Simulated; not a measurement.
# Hg4Br4Ag4S4, r2SCAN: a self-consistent calculation at fixed positions

Program: an electronic-structure code (development build), plane waves with its own PAW datasets. The cell is strained, with displaced atoms. It was generated, and needn't be a real material.

## Input

Lengths are in Å, energies in eV and positions fractional. Keys for the starting density, mixing and convergence are left out.

```yaml
crystal:
  lattice:
    - [9.373176, -0.130592, -0.100419]
    - [-0.06309, 4.695312, 0.0202]
    - [-0.098108, 0.040852, 9.545686]
  atoms:
    - { symbol: Hg, position: [0.233142, 0.537031, 0.772971] }
    - { symbol: Hg, position: [0.747123, 0.488707, 0.231323] }
    - { symbol: Br, position: [0.264423, 0.969052, 0.971935] }
    - { symbol: Br, position: [0.755351, 0.008744, 0.022483] }
    - { symbol: Br, position: [0.265384, 0.974794, 0.500706] }
    - { symbol: Br, position: [0.753535, 0.98106, 0.525572] }
    - { symbol: Ag, position: [0.067659, 0.985087, 0.204306] }
    - { symbol: Ag, position: [0.409466, 0.048219, 0.195011] }
    - { symbol: Ag, position: [0.579476, 0.038346, 0.816788] }
    - { symbol: Ag, position: [0.920077, 0.013906, 0.779858] }
    - { symbol: S, position: [0.023977, 0.490286, 0.744099] }
    - { symbol: S, position: [0.483499, 0.497676, 0.724484] }
    - { symbol: S, position: [0.500181, 0.479185, 0.263077] }
    - { symbol: S, position: [0.004969, 0.518812, 0.278163] }
    - { symbol: Hg, position: [0.022376, 0.430373, 0.474881] }
    - { symbol: Hg, position: [0.487713, 0.445429, 0.479116] }
kpoints:
  mp_grid: { grid: [2, 4, 2], shift: [0.5, 0.0, 0.0] }
magnetization:
  spin_polarized: false
scf:
  occupations: { method: fermi_dirac, width: 0.0979 }
  lower_state_search: "off"
hamiltonian:
  pseudopotentials: { kind: paw }
  xc: r2scan
basis:
  ecutwfc: 500
```

## Result

- Free energy: -100522.3658 eV per cell, -6282.6479 eV per atom (its zero depends on the PAW datasets)
- Energy extrapolated to zero smearing: -100522.3658 eV per cell
- Valence electrons: 208
- k-points at the start of the run: 8
- Spin: not polarised

Electrons near each atom are the smooth valence density's integral over a sphere (radii in Å: Hg 1.40, Br 1.40, Ag 1.40, S 1.32). The spheres may overlap, only waves up to 11 Å⁻¹ are summed, and the values aren't ionic charges.

| Atom | Electrons |
|---|---|
| Hg 1 | 19.05 |
| Hg 2 | 18.60 |
| Br 3 | 6.14 |
| Br 4 | 6.12 |
| Br 5 | 6.08 |
| Br 6 | 6.06 |
| Ag 7 | 17.97 |
| Ag 8 | 18.10 |
| Ag 9 | 17.96 |
| Ag 10 | 17.96 |
| S 11 | 5.96 |
| S 12 | 5.44 |
| S 13 | 5.88 |
| S 14 | 6.21 |
| Hg 15 | 19.02 |
| Hg 16 | 18.92 |

Long-wave Fourier components of the smooth valence density, as its integral over the cell times exp(-iG·r), in electrons:

| h k l | d, Å | Re | Im |
|---|---|---|---|
| 0 0 1 | 9.544 | -13.1 | -4.14 |
| 1 0 0 | 9.369 | 1.80 | -5.31 |
| 1 0 -1 | 6.756 | -8.67 | 1.97 |
| 1 0 1 | 6.617 | 2.36 | 4.68 |
| 0 0 2 | 4.772 | -48.9 | 8.24 |
| 0 1 0 | 4.694 | 2.86 | -16.4 |
| 2 0 0 | 4.684 | 31.0 | -1.75 |
| 1 0 -2 | 4.288 | -3.71 | -0.98 |
| 1 -1 0 | 4.243 | -4.40 | -2.78 |
| 2 0 -1 | 4.240 | -28.9 | 5.02 |
| 0 1 1 | 4.226 | 39.3 | 13.9 |
| 1 0 2 | 4.217 | -11.2 | -4.22 |
| 0 1 -1 | 4.199 | 48.3 | 2.86 |
| 2 0 1 | 4.171 | -21.9 | -5.11 |

This state isn't known to be the ground state.
